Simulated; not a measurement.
# Y2Se6Ag2Ba2, a composed functional: a self-consistent calculation at fixed positions

Program: an electronic-structure code (development build), plane waves with its own PAW datasets. The cell matches entry 1509225 of the Crystallography Open Database, at 0.978 times its volume per atom.

## Input

Lengths are in Å, energies in eV and positions fractional. Keys for the starting density, mixing and convergence are left out.

```yaml
crystal:
  lattice:
    - [4.207905, 0.0, 0.0]
    - [2.103953, -6.963542, 0.0]
    - [0.0, 0.0, -10.557981]
  atoms:
    - { symbol: "Y", position: [0.0, 0.0, 0.0] }
    - { symbol: "Y", position: [0.0, 0.0, 0.5] }
    - { symbol: Se, position: [0.63717, 0.72566, 0.95087] }
    - { symbol: Se, position: [0.36283, 0.27434, 0.45087] }
    - { symbol: Se, position: [0.36283, 0.27434, 0.04913] }
    - { symbol: Se, position: [0.63717, 0.72566, 0.54913] }
    - { symbol: Ag, position: [0.53155, 0.9369, 0.75] }
    - { symbol: Ag, position: [0.46845, 0.0631, 0.25] }
    - { symbol: Se, position: [0.0787, 0.8426, 0.25] }
    - { symbol: Se, position: [0.9213, 0.1574, 0.75] }
    - { symbol: Ba, position: [0.24967, 0.50066, 0.75] }
    - { symbol: Ba, position: [0.75033, 0.49934, 0.25] }
kpoints:
  mp_grid: { grid: [5, 3, 2], shift: [0.0, 0.5, 0.0] }
magnetization:
  spin_polarized: false
scf:
  occupations: { method: methfessel_paxton, width: 0.0189 }
  lower_state_search: "off"
hamiltonian:
  pseudopotentials: { kind: paw }
  xc: { exchange: { b88: 0.25, pbe: 0.75 }, correlation: pbe }
basis:
  ecutwfc: 420
```

## Result

- Free energy: -67655.3168 eV per cell, -5637.9431 eV per atom (its zero depends on the PAW datasets)
- Energy extrapolated to zero smearing: -67655.3168 eV per cell
- Valence electrons: 176
- k-points at the start of the run: 16
- Spin: not polarised

Electrons near each atom are the smooth valence density's integral over a sphere (radii in Å: Y 1.40, Se 1.40, Ag 1.40, Ba 1.40). The spheres may overlap, only waves up to 11 Å⁻¹ are summed, and the values aren't ionic charges.

| Atom | Electrons |
|---|---|
| Y 1 | 8.80 |
| Y 2 | 8.80 |
| Se 3 | 15.13 |
| Se 4 | 15.13 |
| Se 5 | 15.13 |
| Se 6 | 15.13 |
| Ag 7 | 18.23 |
| Ag 8 | 18.23 |
| Se 9 | 15.22 |
| Se 10 | 15.22 |
| Ba 11 | 7.35 |
| Ba 12 | 7.35 |

Long-wave Fourier components of the smooth valence density, as its integral over the cell times exp(-iG·r), in electrons:

| h k l | d, Å | Re | Im |
|---|---|---|---|
| 0 1 0 | 6.963 | 42.1 | 0.00 |
| 0 1 1 | 5.813 | -6.34 | 0.00 |
| 0 1 -1 | 5.813 | 6.34 | 0.00 |
| 0 0 2 | 5.279 | -12.0 | 0.00 |
| 0 1 2 | 4.207 | -23.7 | 0.00 |
| 0 1 -2 | 4.207 | -23.7 | 0.00 |
| 1 0 0 | 4.028 | -26.4 | 0.00 |
| 1 1 0 | 4.028 | -26.4 | 0.00 |
| 1 0 1 | 3.764 | -19.4 | 0.00 |
| 1 0 -1 | 3.764 | 19.4 | 0.00 |
| 1 1 1 | 3.764 | 19.4 | 0.00 |
| 1 1 -1 | 3.764 | -19.4 | 0.00 |
| 0 2 0 | 3.482 | -14.8 | 0.00 |
| 0 2 1 | 3.307 | 6.51 | 0.00 |

This state isn't known to be the ground state.
